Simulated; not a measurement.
# Ba2Ge2C2, LDA: a self-consistent calculation at fixed positions

Program: an electronic-structure code (development build), plane waves with its own PAW datasets. The cell is disordered. It was generated, and needn't be a real material.

## Input

Lengths are in Å, energies in eV and positions fractional. Keys for the starting density, mixing and convergence are left out.

```yaml
crystal:
  lattice:
    - [4.754395, -0.129997, 0.367043]
    - [-0.752961, 5.688903, 0.268066]
    - [0.658556, -1.259018, 5.174397]
  atoms:
    - { symbol: Ba, position: [0.808067, 0.66198, 0.45183] }
    - { symbol: Ba, position: [0.468916, 0.181098, 0.845177] }
    - { symbol: Ge, position: [0.05662, 0.201195, 0.474016] }
    - { symbol: Ge, position: [0.244033, 0.670269, 0.941825] }
    - { symbol: C, position: [0.877343, 0.048365, 0.088362] }
    - { symbol: C, position: [0.486388, 0.019654, 0.306688] }
kpoints:
  mp_grid: { grid: [4, 3, 4], shift: [0.5, 0.5, 0.0] }
magnetization:
  spin_polarized: false
scf:
  occupations: { method: fermi_dirac }
  lower_state_search: "off"
hamiltonian:
  pseudopotentials: { kind: paw }
  xc: lda
basis:
  ecutwfc: 420
```

## Result

- Free energy: -20470.9328 eV per cell, -3411.8221 eV per atom (its zero depends on the PAW datasets)
- Energy extrapolated to zero smearing: -20470.8752 eV per cell
- Valence electrons: 56
- k-points at the start of the run: 24
- Spin: not polarised

Electrons near each atom are the smooth valence density's integral over a sphere (radii in Å: Ba 1.40, Ge 1.40, C 1.06). The spheres may overlap, only waves up to 11 Å⁻¹ are summed, and the values aren't ionic charges.

| Atom | Electrons |
|---|---|
| Ba 1 | 7.43 |
| Ba 2 | 7.52 |
| Ge 3 | 12.80 |
| Ge 4 | 12.69 |
| C 5 | 3.24 |
| C 6 | 3.29 |

Long-wave Fourier components of the smooth valence density, as its integral over the cell times exp(-iG·r), in electrons:

| h k l | d, Å | Re | Im |
|---|---|---|---|
| 0 1 0 | 5.586 | 3.84 | -2.80 |
| 0 0 1 | 5.170 | -1.49 | 1.01 |
| 1 0 0 | 4.639 | 6.72 | -9.46 |
| 0 1 -1 | 4.184 | -2.43 | 16.0 |
| 1 0 1 | 3.804 | -5.05 | -14.0 |
| 1 -1 0 | 3.795 | -2.74 | 6.79 |
| 1 -1 1 | 3.541 | -13.4 | -4.92 |
| 0 1 1 | 3.497 | -4.53 | 8.13 |
| 1 1 0 | 3.379 | 1.43 | -1.15 |
| 1 0 -1 | 3.183 | -15.1 | -4.63 |
| 1 1 1 | 2.857 | 7.36 | 20.0 |
| 1 1 -1 | 2.801 | 16.7 | 12.8 |
| 0 2 0 | 2.793 | -12.1 | -19.7 |
| 1 -1 -1 | 2.732 | -15.3 | 2.40 |

This state isn't known to be the ground state.
